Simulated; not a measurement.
# Ru2O4, a composed functional: a self-consistent calculation at fixed positions

Program: an electronic-structure code (development build), plane waves with its own PAW datasets. The cell is strained, with displaced atoms. It was generated, and needn't be a real material.

## Input

Lengths are in Å, energies in eV and positions fractional. Keys for the starting density, mixing and convergence are left out.

```yaml
crystal:
  lattice:
    - [4.410639, -0.010471, -0.095834]
    - [-0.010471, 4.485918, 0.077622]
    - [-0.066257, 0.053666, 3.043659]
  atoms:
    - { symbol: Ru, position: [0.989521, 0.00776, 0.997035] }
    - { symbol: Ru, position: [0.495318, 0.499893, 0.50698] }
    - { symbol: O, position: [0.306867, 0.301892, 0.009565] }
    - { symbol: O, position: [0.193202, 0.803323, 0.5012] }
    - { symbol: O, position: [0.698381, 0.694673, 0.008613] }
    - { symbol: O, position: [0.8129, 0.18791, 0.502999] }
kpoints:
  mp_grid: { grid: [4, 4, 6], shift: [0.0, 0.0, 0.5] }
magnetization:
  spin_polarized: false
scf:
  occupations: { method: gaussian, width: 0.0804 }
  lower_state_search: "off"
hamiltonian:
  pseudopotentials: { kind: paw }
  xc: { exchange: slater, correlation: lyp }
basis:
  ecutwfc: 420
```

## Result

- Free energy: -13602.9576 eV per cell, -2267.1596 eV per atom (its zero depends on the PAW datasets)
- Energy extrapolated to zero smearing: -13602.9536 eV per cell
- Valence electrons: 56
- k-points at the start of the run: 48
- Spin: not polarised

Electrons near each atom are the smooth valence density's integral over a sphere (radii in Å: Ru 1.40, O 0.95). The spheres may overlap, only waves up to 11 Å⁻¹ are summed, and the values aren't ionic charges.

| Atom | Electrons |
|---|---|
| Ru 1 | 16.29 |
| Ru 2 | 16.04 |
| O 3 | 5.75 |
| O 4 | 5.72 |
| O 5 | 5.74 |
| O 6 | 5.78 |

Long-wave Fourier components of the smooth valence density, as the integral over the cell of the density times exp(-iG·r), in electrons:

| h k l | d, Å | Re | Im |
|---|---|---|---|
| 0 1 0 | 4.484 | 0.22 | -0.53 |
| 1 0 0 | 4.407 | 0.31 | 0.41 |
| 1 -1 0 | 3.149 | 22.0 | 1.47 |
| 1 1 0 | 3.138 | 21.6 | 0.58 |
| 0 0 1 | 3.040 | 0.00 | 0.21 |
| 0 1 1 | 2.558 | 10.8 | -0.51 |
| 1 0 -1 | 2.555 | 10.7 | 0.89 |
| 0 1 -1 | 2.477 | 10.4 | -0.46 |
| 1 0 1 | 2.453 | 10.1 | 0.82 |
| 1 -1 -1 | 2.250 | 11.8 | 0.19 |
| 0 2 0 | 2.242 | 3.30 | -1.06 |
| 2 0 0 | 2.204 | 3.28 | 1.64 |
| 1 1 -1 | 2.191 | -11.7 | -0.91 |
| 1 1 1 | 2.176 | -11.6 | 0.68 |

This state isn't known to be the ground state.
